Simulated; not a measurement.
# SiAg2S4Ba, PBE: a self-consistent calculation at fixed positions

Program: an electronic-structure code (development build), plane waves with its own PAW datasets. The cell is a known structure type with other elements put in, then strained and with its atoms displaced. It was generated, and needn't be a real material.

## Input

Lengths are in Å, energies in eV and positions fractional. Keys for the starting density, mixing and convergence are left out.

```yaml
crystal:
  lattice:
    - [-3.548423, 3.524138, 3.954545]
    - [3.429742, -3.371276, 3.723274]
    - [3.567428, 3.390281, -3.824354]
  atoms:
    - { symbol: Si, position: [0.527149, 0.515764, 0.02588] }
    - { symbol: Ag, position: [0.757325, 0.248924, 0.50551] }
    - { symbol: Ag, position: [0.242768, 0.740033, 0.507199] }
    - { symbol: S, position: [0.532974, 0.523676, 0.35798] }
    - { symbol: S, position: [0.476394, 0.856126, 0.015387] }
    - { symbol: S, position: [0.162824, 0.168905, 0.632255] }
    - { symbol: S, position: [0.824375, 0.472373, 0.988072] }
    - { symbol: Ba, position: [0.011098, 0.01117, 0.000316] }
kpoints:
  mp_grid: { grid: [4, 4, 4], shift: [0.5, 0.0, 0.5] }
magnetization:
  spin_polarized: false
scf:
  occupations: { method: fermi_dirac }
  lower_state_search: "off"
hamiltonian:
  pseudopotentials: { kind: paw }
  xc: pbe
basis:
  ecutwfc: 420
```

## Result

- Free energy: -25381.5724 eV per cell, -3172.6965 eV per atom (its zero depends on the PAW datasets)
- Energy extrapolated to zero smearing: -25381.5721 eV per cell
- Valence electrons: 76
- k-points at the start of the run: 32
- Spin: not polarised

Electrons near each atom are the smooth valence density's integral over a sphere (radii in Å: Si 1.40, Ag 1.40, S 1.32, Ba 1.40). The spheres may overlap, only waves up to 11 Å⁻¹ are summed, and the values aren't ionic charges.

| Atom | Electrons |
|---|---|
| Si 1 | 4.07 |
| Ag 2 | 18.00 |
| Ag 3 | 17.91 |
| S 4 | 5.50 |
| S 5 | 5.41 |
| S 6 | 5.35 |
| S 7 | 5.48 |
| Ba 8 | 7.34 |

Long-wave Fourier components of the smooth valence density, as its integral over the cell times exp(-iG·r), in electrons:

| h k l | d, Å | Re | Im |
|---|---|---|---|
| 1 0 -1 | 5.248 | -2.18 | -0.90 |
| 1 0 0 | 5.237 | 1.01 | 0.38 |
| 0 1 0 | 5.093 | -0.82 | -0.76 |
| 0 1 -1 | 5.038 | 0.87 | -0.01 |
| 0 0 1 | 4.932 | -20.4 | 0.62 |
| 1 -1 0 | 4.900 | -20.5 | 0.36 |
| 1 1 -1 | 3.836 | -27.6 | -2.80 |
| 1 -1 -1 | 3.497 | 24.8 | -0.02 |
| 1 -1 1 | 3.455 | 24.9 | -2.78 |
| 2 0 -1 | 3.094 | 29.6 | 9.05 |
| 1 1 0 | 3.037 | 28.9 | -8.11 |
| 1 1 -2 | 3.018 | 28.5 | -5.78 |
| 0 2 -1 | 2.951 | 29.0 | 10.2 |
| 2 -1 -1 | 2.930 | 5.82 | -5.80 |

This state isn't known to be the ground state.
